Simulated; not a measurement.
# Ag2O3Fe2, LDA: a self-consistent calculation at fixed positions

Program: an electronic-structure code (development build), plane waves with its own PAW datasets. The cell is a crystal's, with a point defect. It was generated, and needn't be a real material.

## Input

Lengths are in Å, energies in eV and positions fractional. Keys for the starting density, mixing and convergence are left out.

```yaml
crystal:
  lattice:
    - [2.915428, 0.03912, 0.025219]
    - [-1.423835, 2.360518, -0.006352]
    - [0.106405, 0.030487, 11.970576]
  atoms:
    - { symbol: Ag, position: [0.35016, 0.69615, 0.249942] }
    - { symbol: Ag, position: [0.649396, 0.329948, 0.751557] }
    - { symbol: O, position: [0.683395, 0.357037, 0.574328] }
    - { symbol: O, position: [0.321491, 0.663041, 0.418284] }
    - { symbol: O, position: [0.655923, 0.307463, 0.922262] }
    - { symbol: Fe, position: [0.014317, 0.995249, 0.001275] }
    - { symbol: Fe, position: [0.994718, 0.000979, 0.495619] }
kpoints:
  mp_grid: { grid: [7, 7, 2], shift: [0.0, 0.5, 0.0] }
magnetization:
  spin_polarized: false
scf:
  occupations: { method: fermi_dirac }
  lower_state_search: "off"
hamiltonian:
  pseudopotentials: { kind: paw }
  xc: lda
basis:
  ecutwfc: 420
```

## Result

- Free energy: -25418.2875 eV per cell, -3631.1839 eV per atom (its zero depends on the PAW datasets)
- Energy extrapolated to zero smearing: -25418.1567 eV per cell
- Valence electrons: 88
- k-points at the start of the run: 50
- Spin: not polarised

Electrons near each atom are the smooth valence density's integral over a sphere (radii in Å: Ag 1.40, O 0.95, Fe 1.40). The spheres may overlap, only waves up to 11 Å⁻¹ are summed, and the values aren't ionic charges.

| Atom | Electrons |
|---|---|
| Ag 1 | 18.18 |
| Ag 2 | 18.26 |
| O 3 | 5.74 |
| O 4 | 5.77 |
| O 5 | 5.70 |
| Fe 6 | 16.20 |
| Fe 7 | 17.52 |

Long-wave Fourier components of the smooth valence density, as its integral over the cell times exp(-iG·r), in electrons:

| h k l | d, Å | Re | Im |
|---|---|---|---|
| 0 0 1 | 11.969 | -4.98 | 1.94 |
| 0 0 2 | 5.985 | 4.32 | 5.71 |
| 0 0 3 | 3.990 | -0.92 | 3.54 |
| 0 0 4 | 2.992 | 42.8 | 4.19 |
| 1 0 0 | 2.516 | 2.16 | 2.61 |
| 1 0 1 | 2.471 | -21.0 | 0.24 |
| 1 -1 0 | 2.455 | 3.48 | -4.89 |
| 1 0 -1 | 2.454 | 22.6 | 2.69 |
| 1 -1 1 | 2.411 | 23.7 | -3.68 |
| 1 -1 -1 | 2.399 | -21.0 | -4.44 |
| 0 0 5 | 2.394 | 3.44 | 1.39 |
| 0 1 0 | 2.379 | 5.72 | -2.18 |
| 0 1 1 | 2.336 | 25.1 | -5.34 |
| 1 0 2 | 2.334 | 31.0 | -0.13 |

This state isn't known to be the ground state.
